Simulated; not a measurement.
# HfNiSnSiRh2F6, PBE: a self-consistent calculation at fixed positions

Program: an electronic-structure code (development build), plane waves with its own PAW datasets. The cell is a stack of two films. It was generated, and needn't be a real material.

## Input

Lengths are in Å, energies in eV and positions fractional. Keys for the starting density, mixing and convergence are left out.

```yaml
crystal:
  lattice:
    - [4.816057, -0.038357, 0.003142]
    - [-2.37481, -4.145726, 0.066123]
    - [0.005491, -0.136611, 8.593985]
  atoms:
    - { symbol: Hf, position: [0.965924, 0.30513, 0.085696] }
    - { symbol: Ni, position: [0.292119, 0.998152, 0.236941], spin: 2.0 }
    - { symbol: Sn, position: [0.640992, 0.639197, 0.162518] }
    - { symbol: Si, position: [0.861209, 0.928219, 0.672234] }
    - { symbol: Rh, position: [0.524836, 0.282643, 0.830141], spin: 1.0 }
    - { symbol: Rh, position: [0.14435, 0.558549, 0.519524], spin: 1.0 }
    - { symbol: F, position: [0.030939, 0.798551, 0.801471] }
    - { symbol: F, position: [0.979132, 0.194847, 0.801786] }
    - { symbol: F, position: [0.721626, 0.05537, 0.556294] }
    - { symbol: F, position: [0.683144, 0.648735, 0.546369] }
    - { symbol: F, position: [0.11459, 0.047814, 0.566054] }
    - { symbol: F, position: [0.550724, 0.75864, 0.818152] }
kpoints:
  mp_grid: { grid: [4, 4, 2], shift: [0.0, 0.0, 0.5] }
magnetization:
  spin_polarized: true
scf:
  occupations: { method: fermi_dirac }
hamiltonian:
  pseudopotentials: { kind: paw }
  xc: pbe
basis:
  ecutwfc: 420
```

## Result

- Free energy: -45867.1339 eV per cell, -3822.2612 eV per atom (its zero depends on the PAW datasets)
- Energy extrapolated to zero smearing: -45866.9925 eV per cell
- Valence electrons: 138
- k-points at the start of the run: 16
- Spin: collinear
- Total spin moment of the cell: about 3.6 μB

Electrons near each atom are the smooth valence density's integral over a sphere (radii in Å: Hf 1.40, Ni 1.38, Sn 1.40, Si 1.40, Rh 1.40, F 0.96). The spheres may overlap, only waves up to 11 Å⁻¹ are summed, and the values aren't ionic charges. The spin moments are the program's own, from other spheres that don't overlap.

| Atom | Electrons | Spin moment, μB |
|---|---|---|
| Hf 1 | 23.74 | -0.02 |
| Ni 2 | 17.23 | 0.40 |
| Sn 3 | 12.36 | 0.04 |
| Si 4 | 12.00 | 0.00 |
| Rh 5 | 15.88 | 1.04 |
| Rh 6 | 15.75 | 1.44 |
| F 7 | 6.84 | 0.04 |
| F 8 | 6.89 | 0.02 |
| F 9 | 6.99 | 0.04 |
| F 10 | 6.87 | 0.04 |
| F 11 | 7.04 | 0.02 |
| F 12 | 6.78 | 0.04 |

Long-wave Fourier components of the smooth valence density, as its integral over the cell times exp(-iG·r), in electrons:

| h k l | d, Å | Re | Im |
|---|---|---|---|
| 0 0 1 | 8.591 | 7.51 | 4.05 |
| 0 0 2 | 4.295 | -5.33 | -23.6 |
| 1 0 0 | 4.198 | 13.0 | -0.24 |
| 0 1 0 | 4.163 | 0.82 | -11.4 |
| 1 -1 0 | 4.140 | -1.69 | 3.94 |
| 1 0 1 | 3.797 | -11.5 | 6.99 |
| 0 1 1 | 3.794 | -2.66 | -22.7 |
| 1 -1 -1 | 3.752 | 1.34 | -6.59 |
| 1 0 -1 | 3.746 | 10.1 | 13.0 |
| 1 -1 1 | 3.708 | -2.32 | 8.89 |
| 0 1 -1 | 3.700 | -4.72 | -19.6 |
| 0 1 2 | 3.038 | -23.9 | 0.15 |
| 1 0 2 | 3.028 | 26.9 | -12.1 |
| 1 -1 -2 | 3.004 | -28.9 | 27.7 |

This state isn't known to be the ground state.
